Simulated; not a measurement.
# Sn2LaZn2, r2SCAN: a self-consistent calculation at fixed positions

Program: an electronic-structure code (development build), plane waves with its own PAW datasets. The cell is a known structure type with other elements put in, then strained and with its atoms displaced. It was generated, and needn't be a real material.

## Input

Lengths are in Å, energies in eV and positions fractional. Keys for the starting density, mixing and convergence are left out.

```yaml
crystal:
  lattice:
    - [0.022149, 4.63299, 0.033998]
    - [4.585606, 0.022149, -0.056913]
    - [2.376909, 2.283943, -5.889174]
  atoms:
    - { symbol: Sn, position: [0.794264, 0.232772, 0.482573] }
    - { symbol: Sn, position: [0.253084, 0.704694, 0.485791] }
    - { symbol: La, position: [0.997498, 0.956197, 0.007923] }
    - { symbol: Zn, position: [0.395708, 0.303596, 0.270944] }
    - { symbol: Zn, position: [0.588746, 0.59647, 0.792129] }
kpoints:
  mp_grid: { grid: [4, 4, 3], shift: [0.5, 0.0, 0.0] }
magnetization:
  spin_polarized: false
scf:
  occupations: { method: fermi_dirac }
  lower_state_search: "off"
hamiltonian:
  pseudopotentials: { kind: paw }
  xc: r2scan
basis:
  ecutwfc: 500
```

## Result

- Free energy: -24994.7535 eV per cell, -4998.9507 eV per atom (its zero depends on the PAW datasets)
- Energy extrapolated to zero smearing: -24994.7209 eV per cell
- Valence electrons: 63
- k-points at the start of the run: 24
- Spin: not polarised

Electrons near each atom are the smooth valence density's integral over a sphere (radii in Å: Sn 1.40, La 1.40, Zn 1.40). The spheres may overlap, only waves up to 11 Å⁻¹ are summed, and the values aren't ionic charges.

| Atom | Electrons |
|---|---|
| Sn 1 | 12.34 |
| Sn 2 | 12.34 |
| La 3 | 8.08 |
| Zn 4 | 11.42 |
| Zn 5 | 11.13 |

Long-wave Fourier components of the smooth valence density, as its integral over the cell times exp(-iG·r), in electrons:

| h k l | d, Å | Re | Im |
|---|---|---|---|
| 0 0 1 | 5.876 | -14.2 | -3.05 |
| 1 0 0 | 4.332 | -7.34 | -1.09 |
| 0 1 1 | 4.307 | -8.79 | -0.04 |
| 1 0 1 | 4.288 | -8.46 | 1.75 |
| 0 1 0 | 4.235 | -7.26 | -2.37 |
| 1 1 1 | 3.275 | 4.75 | 1.45 |
| 1 -1 0 | 3.243 | 3.99 | 0.40 |
| 0 1 2 | 3.015 | 11.2 | -0.44 |
| 1 0 -1 | 3.014 | 10.2 | 2.96 |
| 1 0 2 | 2.969 | 17.2 | -4.47 |
| 0 1 -1 | 2.942 | 16.1 | 7.54 |
| 0 0 2 | 2.938 | 4.12 | 9.16 |
| 1 -1 -1 | 2.873 | 23.9 | -7.90 |
| 1 1 2 | 2.869 | 20.0 | 4.37 |

This state isn't known to be the ground state.
